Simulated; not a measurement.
# Ni10Nd2, PBE: a self-consistent calculation at fixed positions

Program: an electronic-structure code (development build), plane waves with its own PAW datasets. The cell matches entry 1538619 of the Crystallography Open Database, at 1.006 times its volume per atom.

## Input

Lengths are in Å, energies in eV and positions fractional. Keys for the starting density, mixing and convergence are left out.

```yaml
crystal:
  lattice:
    - [9.93807297, 0.0, 0.0]
    - [-2.48451824, 4.30331583, 0.0]
    - [0.0, 0.0, 4.03734214]
  atoms:
    - { symbol: Ni, position: [0.16665, 0.6667, 0.0], spin: 2.0 }
    - { symbol: Ni, position: [0.66665, 0.6667, 0.0], spin: -2.0 }
    - { symbol: Ni, position: [0.3333, 0.3333, 0.0], spin: 2.0 }
    - { symbol: Ni, position: [0.8333, 0.3333, 0.0], spin: -2.0 }
    - { symbol: Ni, position: [0.25, 0.0, 0.5], spin: 2.0 }
    - { symbol: Ni, position: [0.75, 0.0, 0.5], spin: -2.0 }
    - { symbol: Ni, position: [0.25, 0.5, 0.5], spin: 2.0 }
    - { symbol: Ni, position: [0.75, 0.5, 0.5], spin: -2.0 }
    - { symbol: Ni, position: [0.0, 0.5, 0.5], spin: 2.0 }
    - { symbol: Ni, position: [0.5, 0.5, 0.5], spin: -2.0 }
    - { symbol: Nd, position: [0.0, 0.0, 0.0], spin: 3.0 }
    - { symbol: Nd, position: [0.5, 0.0, 0.0], spin: -3.0 }
kpoints:
  mp_grid: { grid: [2, 4, 5], shift: [0.0, 0.0, 0.0] }
magnetization:
  spin_polarized: true
scf:
  occupations: { method: fermi_dirac, width: 0.0223 }
hamiltonian:
  pseudopotentials: { kind: paw }
  xc: pbe
basis:
  ecutwfc: 420
```

## Result

- Free energy: -73062.2952 eV per cell, -6088.5246 eV per atom (its zero depends on the PAW datasets)
- Energy extrapolated to zero smearing: -73062.2863 eV per cell
- Valence electrons: 208
- k-points at the start of the run: 22 (the crystal's symmetry wasn't imposed)
- Spin: collinear

Electrons near each atom are the smooth valence density's integral over a sphere (radii in Å: Ni 1.38, Nd 1.40). The spheres may overlap, only waves up to 11 Å⁻¹ are summed, and the values aren't ionic charges. The spin moments are the program's own, from other spheres that don't overlap.

| Atom | Electrons | Spin moment, μB |
|---|---|---|
| Ni 1 | 17.80 | -0.37 |
| Ni 2 | 17.80 | -0.37 |
| Ni 3 | 17.80 | -0.37 |
| Ni 4 | 17.80 | -0.37 |
| Ni 5 | 17.86 | -0.40 |
| Ni 6 | 17.86 | -0.40 |
| Ni 7 | 17.86 | -0.40 |
| Ni 8 | 17.86 | -0.40 |
| Ni 9 | 17.86 | -0.41 |
| Ni 10 | 17.86 | -0.41 |
| Nd 11 | 11.56 | 3.11 |
| Nd 12 | 11.56 | 3.11 |

Long-wave Fourier components of the smooth valence density, as its integral over the cell times exp(-iG·r), in electrons:

| h k l | d, Å | Re | Im |
|---|---|---|---|
| 0 1 0 | 4.303 | -43.6 | 0.00 |
| 2 0 0 | 4.303 | -43.6 | -0.01 |
| 2 -1 0 | 4.303 | -43.6 | -0.01 |
| 0 0 1 | 4.037 | -12.6 | 0.00 |
| 0 1 1 | 2.944 | 12.8 | 0.00 |
| 0 1 -1 | 2.944 | 12.8 | 0.00 |
| 2 0 1 | 2.944 | 12.8 | -0.01 |
| 2 0 -1 | 2.944 | 12.8 | -0.01 |
| 2 -1 1 | 2.944 | 12.8 | -0.01 |
| 2 -1 -1 | 2.944 | 12.8 | -0.01 |
| 2 1 0 | 2.485 | 34.2 | 0.02 |
| 2 -2 0 | 2.485 | 34.2 | 0.02 |
| 4 -1 0 | 2.485 | 34.2 | 0.03 |
| 0 2 0 | 2.152 | 51.7 | 0.00 |

This state isn't known to be the ground state. An open f shell has many self-consistent states, and a run often ends in a higher one.
